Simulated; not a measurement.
# C2SH4, B3LYP: a self-consistent calculation at fixed positions

Program: an electronic-structure code (development build), plane waves with its own PAW datasets. The system is an isolated atom, molecule or cluster in a periodic box.

## Input

Lengths are in Å, energies in eV and positions fractional. Keys for the starting density, mixing and convergence are left out.

```yaml
crystal:
  lattice:
    - [11.782184, 0.0, 0.0]
    - [0.0, 13.554761, 0.0]
    - [0.0, 0.0, 14.301067]
  atoms:
    - { symbol: C, position: [0.483387838, 0.542648312, 0.553873478] }
    - { symbol: C, position: [0.497707657, 0.449975816, 0.53483767] }
    - { symbol: S, position: [0.544016236, 0.401162953, 0.424345609] }
    - { symbol: H, position: [0.455983764, 0.567564537, 0.62432982] }
    - { symbol: H, position: [0.491177311, 0.603645937, 0.506548142] }
    - { symbol: H, position: [0.483351644, 0.396354063, 0.599760668] }
    - { symbol: H, position: [0.467712398, 0.463145069, 0.37567018] }
kpoints:
  mp_grid: { grid: [1, 1, 1], shift: [0, 0, 0] }
magnetization:
  spin_polarized: false
scf:
  occupations: { method: fermi_dirac }
hamiltonian:
  pseudopotentials: { kind: paw }
  xc: b3lyp
total_charge: -1
basis:
  ecutwfc: 420
```

## Result

- Free energy: -1475.9828 eV per cell, -210.8547 eV per atom (its zero depends on the PAW datasets)
- Valence electrons: 19
- k-points at the start of the run: 1
- Spin: not polarised

Electrons near each atom are the smooth valence density's integral over a sphere (radii in Å: C 1.06, S 1.32, H 0.66). The spheres may overlap, only waves up to 11 Å⁻¹ are summed, and the values aren't ionic charges.

| Atom | Electrons |
|---|---|
| C 1 | 4.66 |
| C 2 | 4.46 |
| S 3 | 5.58 |
| H 4 | 0.85 |
| H 5 | 0.90 |
| H 6 | 0.76 |
| H 7 | 0.70 |

Long-wave Fourier components of the smooth valence density, as its integral over the cell times exp(-iG·r), in electrons:

| h k l | d, Å | Re | Im |
|---|---|---|---|
| 0 0 1 | 14.301 | -15.8 | 0.07 |
| 0 1 0 | 13.555 | -15.6 | -3.35 |
| 1 0 0 | 11.782 | -17.1 | 0.41 |
| 0 1 1 | 9.838 | 12.1 | 2.60 |
| 0 1 -1 | 9.838 | 15.4 | 3.22 |
| 1 0 1 | 9.094 | 15.8 | -0.67 |
| 1 0 -1 | 9.094 | 14.0 | -0.32 |
| 1 1 0 | 8.892 | 15.7 | 2.86 |
| 1 -1 0 | 8.892 | 13.6 | -3.35 |
| 1 1 1 | 7.552 | -13.0 | -2.19 |
| 1 1 -1 | 7.552 | -14.6 | -2.53 |
| 1 -1 1 | 7.552 | -14.3 | 3.64 |
| 1 -1 -1 | 7.552 | -9.75 | 2.19 |
| 0 0 2 | 7.151 | 10.4 | -0.46 |

This state isn't known to be the ground state.
